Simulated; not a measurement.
# F8Ni4, PBE +U: a self-consistent calculation at fixed positions

Program: an electronic-structure code (development build), plane waves with its own PAW datasets. The cell matches entry 2100984 of the Crystallography Open Database, at 0.999 times its volume per atom.

## Input

Lengths are in Å, energies in eV and positions fractional. Keys for the starting density, mixing and convergence are left out.

```yaml
crystal:
  lattice:
    - [4.64823025, 4.64823025, 0.0]
    - [4.64823025, -4.64823025, 0.0]
    - [0.0, 0.0, 3.08262529]
  atoms:
    - { symbol: F, position: [0.30369, 0.0, 0.0] }
    - { symbol: F, position: [0.80369, 0.5, 0.0] }
    - { symbol: F, position: [0.0, 0.19631, 0.5] }
    - { symbol: F, position: [0.5, 0.69631, 0.5] }
    - { symbol: F, position: [0.19631, 0.5, 0.0] }
    - { symbol: F, position: [0.69631, 0.0, 0.0] }
    - { symbol: F, position: [0.0, 0.80369, 0.5] }
    - { symbol: F, position: [0.5, 0.30369, 0.5] }
    - { symbol: Ni, position: [0.0, 0.0, 0.0] }
    - { symbol: Ni, position: [0.5, 0.5, 0.0] }
    - { symbol: Ni, position: [0.0, 0.5, 0.5] }
    - { symbol: Ni, position: [0.5, 0.0, 0.5] }
kpoints:
  mp_grid: { grid: [3, 3, 6], shift: [0.0, 0.0, 0.5] }
magnetization:
  spin_polarized: true
scf:
  occupations: { method: fermi_dirac }
hamiltonian:
  pseudopotentials: { kind: paw }
  xc: pbe
  hubbard:
    projectors: all-electron-ortho-atomic
    sites: [{ species: Ni, l: d, u_eff: 5.35 }]
basis:
  ecutwfc: 420
```

## Result

- Free energy: -29821.3607 eV per cell, -2485.1134 eV per atom (its zero depends on the PAW datasets)
- Energy extrapolated to zero smearing: -29821.3607 eV per cell
- Valence electrons: 128
- k-points at the start of the run: 27 (the crystal's symmetry wasn't imposed)
- Spin: collinear
- Total spin moment of the cell: about 0.0 μB

Electrons near each atom are the smooth valence density's integral over a sphere (radii in Å: F 0.96, Ni 1.38). The spheres may overlap, only waves up to 11 Å⁻¹ are summed, and the values aren't ionic charges. The spin moments are the program's own, from other spheres that don't overlap.

| Atom | Electrons | Spin moment, μB |
|---|---|---|
| F 1 | 6.75 | 0.03 |
| F 2 | 6.75 | 0.03 |
| F 3 | 6.75 | -0.03 |
| F 4 | 6.75 | -0.03 |
| F 5 | 6.75 | 0.03 |
| F 6 | 6.75 | 0.03 |
| F 7 | 6.75 | -0.03 |
| F 8 | 6.75 | -0.03 |
| Ni 9 | 17.57 | -1.73 |
| Ni 10 | 17.57 | -1.73 |
| Ni 11 | 17.57 | 1.73 |
| Ni 12 | 17.57 | 1.73 |

Long-wave Fourier components of the smooth valence density, as its integral over the cell times exp(-iG·r), in electrons:

| h k l | d, Å | Re | Im |
|---|---|---|---|
| 0 2 0 | 3.287 | 60.5 | 0.00 |
| 2 0 0 | 3.287 | 60.5 | 0.00 |
| 1 1 1 | 2.569 | 36.4 | 0.00 |
| 1 1 -1 | 2.569 | 36.4 | 0.00 |
| 1 -1 1 | 2.569 | 36.4 | 0.00 |
| 1 -1 -1 | 2.569 | 36.4 | 0.00 |
| 2 2 0 | 2.324 | 18.0 | 0.00 |
| 2 -2 0 | 2.324 | 18.0 | 0.00 |
| 0 2 1 | 2.248 | 31.9 | 0.00 |
| 0 2 -1 | 2.248 | 31.9 | 0.00 |
| 2 0 1 | 2.248 | -31.9 | 0.00 |
| 2 0 -1 | 2.248 | -31.9 | 0.00 |
| 1 3 0 | 2.079 | -19.6 | 0.00 |
| 1 -3 0 | 2.079 | -19.6 | 0.00 |

This state isn't known to be the ground state.
